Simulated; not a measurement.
# Pb2SrAl2, PBE: a self-consistent calculation at fixed positions

Program: an electronic-structure code (development build), plane waves with its own PAW datasets. The cell is strained, with displaced atoms. It was generated, and needn't be a real material.

## Input

Lengths are in Å, energies in eV and positions fractional. Keys for the starting density, mixing and convergence are left out.

```yaml
crystal:
  lattice:
    - [-0.154667, 4.352962, -0.002523]
    - [4.358618, -0.154667, 0.004574]
    - [2.096238, 2.102312, -5.532556]
  atoms:
    - { symbol: Pb, position: [0.343654, 0.345622, 0.268605] }
    - { symbol: Pb, position: [0.693226, 0.614819, 0.784683] }
    - { symbol: Sr, position: [0.037427, 0.142382, 0.949577] }
    - { symbol: Al, position: [0.6409, 0.21976, 0.49184] }
    - { symbol: Al, position: [0.212141, 0.698656, 0.50455] }
kpoints:
  mp_grid: { grid: [5, 5, 3], shift: [0.5, 0.5, 0.0] }
magnetization:
  spin_polarized: false
scf:
  occupations: { method: fermi_dirac, width: 0.0142 }
  lower_state_search: "off"
hamiltonian:
  pseudopotentials: { kind: paw }
  xc: pbe
basis:
  ecutwfc: 420
```

## Result

- Free energy: -28426.1910 eV per cell, -5685.2382 eV per atom (its zero depends on the PAW datasets)
- Energy extrapolated to zero smearing: -28426.1902 eV per cell
- Valence electrons: 44
- k-points at the start of the run: 38
- Spin: not polarised

Electrons near each atom are the smooth valence density's integral over a sphere (radii in Å: Pb 1.40, Sr 1.40, Al 1.40). The spheres may overlap, only waves up to 11 Å⁻¹ are summed, and the values aren't ionic charges.

| Atom | Electrons |
|---|---|
| Pb 1 | 12.69 |
| Pb 2 | 12.57 |
| Sr 3 | 8.31 |
| Al 4 | 2.57 |
| Al 5 | 2.63 |

Long-wave Fourier components of the smooth valence density, as its integral over the cell times exp(-iG·r), in electrons:

| h k l | d, Å | Re | Im |
|---|---|---|---|
| 0 0 1 | 5.534 | 4.57 | 2.19 |
| 0 1 0 | 4.052 | -9.05 | -6.55 |
| 0 1 1 | 4.046 | -9.83 | -2.79 |
| 1 0 1 | 4.046 | -10.1 | 5.75 |
| 1 0 0 | 4.043 | -3.19 | -0.69 |
| 1 -1 0 | 3.189 | 17.7 | -0.87 |
| 1 1 1 | 2.971 | 15.8 | -6.18 |
| 0 1 -1 | 2.816 | 11.2 | -1.10 |
| 1 0 2 | 2.813 | 8.21 | -0.75 |
| 0 1 2 | 2.811 | 12.1 | -2.80 |
| 1 0 -1 | 2.811 | 15.8 | -1.53 |
| 0 0 2 | 2.767 | -9.04 | 6.94 |
| 1 -1 1 | 2.766 | 6.67 | 1.93 |
| 1 -1 -1 | 2.761 | 1.78 | 1.76 |

This state isn't known to be the ground state.
